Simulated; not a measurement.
# S2Te8Ag4, PBEsol: a self-consistent calculation at fixed positions

Program: an electronic-structure code (development build), plane waves with its own PAW datasets. The cell is a known structure type with other elements put in, at an estimated volume. It was generated, and needn't be a real material.

## Input

Lengths are in Å, energies in eV and positions fractional. Keys for the starting density, mixing and convergence are left out.

```yaml
crystal:
  lattice:
    - [-7.404556, 0.0, 0.0]
    - [3.702278, 0.0, 6.530598]
    - [3.702278, 8.091227, 0.0]
  atoms:
    - { symbol: S, position: [0.125, 0.25, 0.25] }
    - { symbol: S, position: [0.875, 0.75, 0.75] }
    - { symbol: Te, position: [0.2875, 0.4224, 0.1142] }
    - { symbol: Te, position: [0.1349, 0.4224, 0.3858] }
    - { symbol: Te, position: [0.2509, 0.0776, 0.3858] }
    - { symbol: Te, position: [0.8267, 0.0776, 0.1142] }
    - { symbol: Te, position: [0.7125, 0.5776, 0.8858] }
    - { symbol: Te, position: [0.8651, 0.5776, 0.6142] }
    - { symbol: Te, position: [0.7491, 0.9224, 0.6142] }
    - { symbol: Te, position: [0.1733, 0.9224, 0.8858] }
    - { symbol: Ag, position: [0.4437, 0.8874, 0.25] }
    - { symbol: Ag, position: [0.8063, 0.6126, 0.25] }
    - { symbol: Ag, position: [0.5563, 0.1126, 0.75] }
    - { symbol: Ag, position: [0.1937, 0.3874, 0.75] }
kpoints:
  mp_grid: { grid: [3, 3, 3], shift: [0.0, 0.5, 0.5] }
magnetization:
  spin_polarized: false
scf:
  occupations: { method: fermi_dirac, width: 0.027 }
  lower_state_search: "off"
hamiltonian:
  pseudopotentials: { kind: paw }
  xc: pbesol
basis:
  ecutwfc: 420
```

## Result

- Free energy: -87033.4266 eV per cell, -6216.6733 eV per atom (its zero depends on the PAW datasets)
- Energy extrapolated to zero smearing: -87033.4261 eV per cell
- Valence electrons: 216
- k-points at the start of the run: 8
- Spin: not polarised

Electrons near each atom are the smooth valence density's integral over a sphere (radii in Å: S 1.32, Te 1.40, Ag 1.40). The spheres may overlap, only waves up to 11 Å⁻¹ are summed, and the values aren't ionic charges.

| Atom | Electrons |
|---|---|
| S 1 | 8.44 |
| S 2 | 8.44 |
| Te 3 | 14.78 |
| Te 4 | 14.78 |
| Te 5 | 14.78 |
| Te 6 | 14.78 |
| Te 7 | 14.78 |
| Te 8 | 14.78 |
| Te 9 | 14.78 |
| Te 10 | 14.78 |
| Ag 11 | 17.85 |
| Ag 12 | 17.85 |
| Ag 13 | 17.85 |
| Ag 14 | 17.85 |

Long-wave Fourier components of the smooth valence density, as its integral over the cell times exp(-iG·r), in electrons:

| h k l | d, Å | Re | Im |
|---|---|---|---|
| 1 0 0 | 5.985 | 11.0 | 0.00 |
| 1 0 -1 | 5.985 | 11.0 | 0.00 |
| 1 -1 0 | 5.985 | 11.0 | 0.00 |
| 1 -1 -1 | 5.985 | -11.0 | 0.00 |
| 0 1 1 | 5.082 | 1.64 | 0.00 |
| 0 1 -1 | 5.082 | -1.64 | 0.00 |
| 1 0 1 | 4.136 | -23.2 | 0.00 |
| 1 0 -2 | 4.136 | -23.2 | 0.00 |
| 1 -1 1 | 4.136 | 23.2 | 0.00 |
| 1 -1 -2 | 4.136 | -23.2 | 0.00 |
| 0 0 2 | 4.046 | -54.7 | 0.00 |
| 1 1 0 | 3.656 | -61.6 | 0.00 |
| 1 1 -1 | 3.656 | 61.6 | 0.00 |
| 1 -2 0 | 3.656 | -61.6 | 0.00 |

This state isn't known to be the ground state.
